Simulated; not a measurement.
# Pb2CoTeO5N, r2SCAN: a self-consistent calculation at fixed positions

Program: an electronic-structure code (development build), plane waves with its own PAW datasets. The cell is a crystal's, with a point defect. It was generated, and needn't be a real material.

## Input

Lengths are in Å, energies in eV and positions fractional. Keys for the starting density, mixing and convergence are left out.

```yaml
crystal:
  lattice:
    - [-2.738038, 2.986781, 4.099907]
    - [2.765559, -2.767648, 3.964376]
    - [2.769699, 2.799309, -3.94491]
  atoms:
    - { symbol: Pb, position: [0.263383, 0.760125, 0.507733] }
    - { symbol: Pb, position: [0.752329, 0.24922, 0.497042] }
    - { symbol: Co, position: [0.992098, 0.004681, 0.991921] }
    - { symbol: Te, position: [0.499398, 0.49844, 0.007113] }
    - { symbol: O, position: [0.257866, 0.258458, 0.521267] }
    - { symbol: O, position: [0.25715, 0.740411, 0.000537] }
    - { symbol: O, position: [0.738818, 0.740479, 0.484748] }
    - { symbol: O, position: [0.724335, 0.249791, 0.978192] }
    - { symbol: "N", position: [0.252483, 0.266207, 0.998365] }
    - { symbol: O, position: [0.739799, 0.743432, 0.000239] }
kpoints:
  mp_grid: { grid: [4, 4, 5], shift: [0.5, 0.5, 0.0] }
magnetization:
  spin_polarized: false
scf:
  occupations: { method: fermi_dirac }
  lower_state_search: "off"
hamiltonian:
  pseudopotentials: { kind: paw }
  xc: r2scan
basis:
  ecutwfc: 500
```

## Result

- Free energy: -39188.7658 eV per cell, -3918.8766 eV per atom (its zero depends on the PAW datasets)
- Energy extrapolated to zero smearing: -39188.6977 eV per cell
- Valence electrons: 96
- k-points at the start of the run: 40
- Spin: not polarised

Electrons near each atom are the smooth valence density's integral over a sphere (radii in Å: Pb 1.40, Co 1.39, Te 1.40, O 0.95, N 1.02). The spheres may overlap, only waves up to 11 Å⁻¹ are summed, and the values aren't ionic charges.

| Atom | Electrons |
|---|---|
| Pb 1 | 11.75 |
| Pb 2 | 11.74 |
| Co 3 | 16.49 |
| Te 4 | 15.32 |
| O 5 | 5.72 |
| O 6 | 5.74 |
| O 7 | 5.75 |
| O 8 | 5.78 |
| N 9 | 4.88 |
| O 10 | 5.71 |

Long-wave Fourier components of the smooth valence density, as its integral over the cell times exp(-iG·r), in electrons:

| h k l | d, Å | Re | Im |
|---|---|---|---|
| 1 0 0 | 4.821 | -0.49 | 1.59 |
| 0 1 -1 | 4.580 | 0.08 | -0.75 |
| 0 1 0 | 4.576 | 1.64 | 0.43 |
| 1 0 -1 | 4.548 | 1.18 | 0.37 |
| 1 1 -1 | 4.028 | 17.6 | 1.96 |
| 0 0 1 | 4.019 | 15.6 | 1.41 |
| 1 -1 0 | 3.976 | 15.6 | 1.67 |
| 1 1 0 | 2.907 | 27.6 | -0.16 |
| 1 -1 1 | 2.890 | 25.5 | 0.35 |
| 2 0 -1 | 2.877 | 27.4 | -0.64 |
| 1 1 -2 | 2.787 | 26.7 | -1.60 |
| 0 2 -1 | 2.785 | 26.7 | -0.76 |
| 1 -1 -1 | 2.768 | 24.5 | 1.07 |
| 1 0 1 | 2.488 | 4.04 | 2.26 |

This state isn't known to be the ground state.
